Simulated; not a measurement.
# Sn2As4Zn2, PBE: a self-consistent calculation at fixed positions

Program: an electronic-structure code (development build), plane waves with its own PAW datasets. The cell is strained, with displaced atoms. It was generated, and needn't be a real material.

## Input

Lengths are in Å, energies in eV and positions fractional. Keys for the starting density, mixing and convergence are left out.

```yaml
crystal:
  lattice:
    - [0.039665, 5.851657, 0.064398]
    - [5.931139, 0.039665, 0.128623]
    - [2.856778, 2.881263, -5.669316]
  atoms:
    - { symbol: Sn, position: [0.510333, 0.507323, 0.985731] }
    - { symbol: Sn, position: [0.255758, 0.750295, 0.50133] }
    - { symbol: As, position: [0.336861, 0.360095, 0.759698] }
    - { symbol: As, position: [0.65418, 0.1285, 0.235285] }
    - { symbol: As, position: [0.864974, 0.871124, 0.750304] }
    - { symbol: As, position: [0.100615, 0.613104, 0.275404] }
    - { symbol: Zn, position: [0.982499, 0.991692, 0.021951] }
    - { symbol: Zn, position: [0.775437, 0.241396, 0.485405] }
kpoints:
  mp_grid: { grid: [4, 4, 3], shift: [0.5, 0.0, 0.5] }
magnetization:
  spin_polarized: false
scf:
  occupations: { method: fermi_dirac }
  lower_state_search: "off"
hamiltonian:
  pseudopotentials: { kind: paw }
  xc: pbe
basis:
  ecutwfc: 420
```

## Result

- Free energy: -38111.6922 eV per cell, -4763.9615 eV per atom (its zero depends on the PAW datasets)
- Energy extrapolated to zero smearing: -38111.6902 eV per cell
- Valence electrons: 112
- k-points at the start of the run: 24
- Spin: not polarised

Electrons near each atom are the smooth valence density's integral over a sphere (radii in Å: Sn 1.40, As 1.40, Zn 1.40). The spheres may overlap, only waves up to 11 Å⁻¹ are summed, and the values aren't ionic charges.

| Atom | Electrons |
|---|---|
| Sn 1 | 12.36 |
| Sn 2 | 12.43 |
| As 3 | 14.16 |
| As 4 | 14.23 |
| As 5 | 14.25 |
| As 6 | 14.20 |
| Zn 7 | 11.43 |
| Zn 8 | 11.31 |

Long-wave Fourier components of the smooth valence density, as its integral over the cell times exp(-iG·r), in electrons:

| h k l | d, Å | Re | Im |
|---|---|---|---|
| 0 0 1 | 5.761 | -0.15 | -1.07 |
| 0 1 0 | 5.367 | -0.51 | 0.46 |
| 1 0 0 | 5.263 | 5.32 | 2.57 |
| 0 1 1 | 5.179 | -0.96 | -3.64 |
| 1 0 1 | 5.171 | 0.65 | 0.64 |
| 1 1 1 | 4.190 | 0.36 | -4.15 |
| 1 -1 0 | 4.137 | 0.27 | 5.97 |
| 1 1 0 | 3.466 | 31.3 | 42.2 |
| 1 -1 1 | 3.385 | 36.0 | 41.8 |
| 1 -1 -1 | 3.337 | 37.3 | -44.3 |
| 1 1 2 | 3.316 | 37.2 | -42.8 |
| 0 1 -1 | 3.289 | 2.31 | -0.53 |
| 1 0 -1 | 3.243 | -7.73 | 5.82 |
| 1 0 2 | 3.179 | 0.34 | -0.67 |

This state isn't known to be the ground state.
